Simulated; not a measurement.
# Ni2S2, PBE +U: a self-consistent calculation at fixed positions

Program: an electronic-structure code (development build), plane waves with its own PAW datasets. The cell is a known structure type with other elements put in, at an estimated volume. It was generated, and needn't be a real material.

## Input

Lengths are in Å, energies in eV and positions fractional. Keys for the starting density, mixing and convergence are left out.

```yaml
crystal:
  lattice:
    - [4.93856376, 2.46928188, 2.46928188]
    - [2.46928188, 4.93856376, 2.46928188]
    - [2.46928188, 2.46928188, 4.93856376]
  symmetry: { detect: false, time_reversal: true }
  atoms:
    - { symbol: Ni, position: [0.0, 0.0, 0.0], spin: 2.0 }
    - { symbol: Ni, position: [0.5, 0.5, 0.5], spin: -2.0 }
    - { symbol: S, position: [0.25, 0.25, 0.25] }
    - { symbol: S, position: [0.75, 0.75, 0.75] }
kpoints:
  mp_grid: { grid: [6, 6, 6], shift: [0.5, 0.5, 0.5] }
magnetization:
  spin_polarized: true
scf:
  occupations: { method: gaussian, width: 0.0117 }
hamiltonian:
  pseudopotentials: { kind: paw }
  xc: pbe
  hubbard:
    projectors: all-electron-ortho-atomic
    sites: [{ species: Ni, l: d, u_eff: 1.92 }]
basis:
  ecutwfc: 420
```

## Result

- Free energy: -13482.8589 eV per cell, -3370.7147 eV per atom (its zero depends on the PAW datasets)
- Energy extrapolated to zero smearing: -13482.8589 eV per cell
- Valence electrons: 48
- k-points at the start of the run: 108
- Spin: collinear
- Total spin moment of the cell: about 0.0 μB

Electrons near each atom are the smooth valence density's integral over a sphere (radii in Å: Ni 1.38, S 1.32). The spheres may overlap, only waves up to 11 Å⁻¹ are summed, and the values aren't ionic charges. The spin moments are the program's own, from other spheres that don't overlap.

| Atom | Electrons | Spin moment, μB |
|---|---|---|
| Ni 1 | 17.30 | 1.19 |
| Ni 2 | 17.30 | -1.19 |
| S 3 | 5.42 | 0.00 |
| S 4 | 5.42 | 0.00 |

Long-wave Fourier components of the smooth valence density, as the integral over the cell of the density times exp(-iG·r), in electrons:

| h k l | d, Å | Re | Im |
|---|---|---|---|
| 0 1 1 | 2.851 | 21.6 | 0.00 |
| 2 2 2 | 2.851 | 21.6 | 0.00 |
| 1 0 1 | 2.851 | 21.6 | 0.00 |
| 1 1 0 | 2.851 | 21.6 | 0.00 |
| 2 1 1 | 2.469 | 27.7 | 0.00 |
| 1 1 2 | 2.469 | 27.7 | 0.00 |
| 1 2 1 | 2.469 | 27.7 | 0.00 |
| 3 2 3 | 1.746 | 19.3 | 0.00 |
| 1 0 -1 | 1.746 | 19.3 | 0.00 |
| 1 -1 0 | 1.746 | 19.3 | 0.00 |
| 3 3 2 | 1.746 | 19.3 | 0.00 |
| 2 3 3 | 1.746 | 19.3 | 0.00 |
| 0 1 -1 | 1.746 | 19.3 | 0.00 |
| 1 3 2 | 1.489 | 15.7 | 0.00 |

This state isn't known to be the ground state.
